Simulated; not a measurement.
# Li2N2O6, r2SCAN: a self-consistent calculation at fixed positions

Program: an electronic-structure code (development build), plane waves with its own PAW datasets. The cell is strained, with displaced atoms. It was generated, and needn't be a real material.

## Input

Lengths are in Å, energies in eV and positions fractional. Keys for the starting density, mixing and convergence are left out.

```yaml
crystal:
  lattice:
    - [1.903125, -4.356449, -0.002204]
    - [0.017567, 2.616833, -3.99763]
    - [5.786738, 0.020545, -0.012341]
  atoms:
    - { symbol: Li, position: [0.041797, 0.049651, 0.986722] }
    - { symbol: Li, position: [0.006505, 0.533159, 0.485635] }
    - { symbol: "N", position: [0.51713, 0.806795, 0.736232] }
    - { symbol: "N", position: [0.561611, 0.319071, 0.239459] }
    - { symbol: O, position: [0.993572, 0.782659, 0.728722] }
    - { symbol: O, position: [0.474694, 0.182872, 0.746642] }
    - { symbol: O, position: [0.977891, 0.276979, 0.774169] }
    - { symbol: O, position: [0.053219, 0.223277, 0.245051] }
    - { symbol: O, position: [0.496595, 0.759682, 0.243387] }
    - { symbol: O, position: [0.98946, 0.74925, 0.282628] }
kpoints:
  mp_grid: { grid: [5, 5, 4], shift: [0.0, 0.0, 0.0] }
magnetization:
  spin_polarized: false
scf:
  occupations: { method: fermi_dirac }
  lower_state_search: "off"
hamiltonian:
  pseudopotentials: { kind: paw }
  xc: r2scan
basis:
  ecutwfc: 500
```

## Result

- Free energy: -4558.0007 eV per cell, -455.8001 eV per atom (its zero depends on the PAW datasets)
- Energy extrapolated to zero smearing: -4557.8431 eV per cell
- Valence electrons: 52
- k-points at the start of the run: 51
- Spin: not polarised

Electrons near each atom are the smooth valence density's integral over a sphere (radii in Å: Li 1.40, N 1.02, O 0.95). The spheres may overlap, only waves up to 11 Å⁻¹ are summed, and the values aren't ionic charges.

| Atom | Electrons |
|---|---|
| Li 1 | 5.24 |
| Li 2 | 5.29 |
| N 3 | 3.96 |
| N 4 | 3.92 |
| O 5 | 5.23 |
| O 6 | 5.27 |
| O 7 | 5.24 |
| O 8 | 5.25 |
| O 9 | 5.22 |
| O 10 | 5.27 |

Long-wave Fourier components of the smooth valence density, as its integral over the cell times exp(-iG·r), in electrons:

| h k l | d, Å | Re | Im |
|---|---|---|---|
| 0 0 1 | 5.130 | -0.79 | -0.04 |
| 1 -1 0 | 3.999 | -0.01 | -0.87 |
| 0 1 0 | 3.997 | 2.98 | 0.38 |
| 1 0 1 | 3.964 | -1.34 | -0.35 |
| 1 0 0 | 3.650 | 6.74 | -0.19 |
| 0 1 1 | 3.643 | 6.35 | 0.35 |
| 1 -1 1 | 3.618 | 5.92 | -1.73 |
| 1 -1 -1 | 2.832 | 1.46 | 5.96 |
| 0 1 -1 | 2.818 | 0.60 | -6.59 |
| 1 0 2 | 2.793 | 1.63 | 2.70 |
| 0 0 2 | 2.565 | -23.1 | 0.77 |
| 1 0 -1 | 2.481 | -0.22 | -0.40 |
| 0 1 2 | 2.469 | -1.65 | -0.84 |
| 1 -1 2 | 2.453 | -0.05 | -0.43 |

This state isn't known to be the ground state.
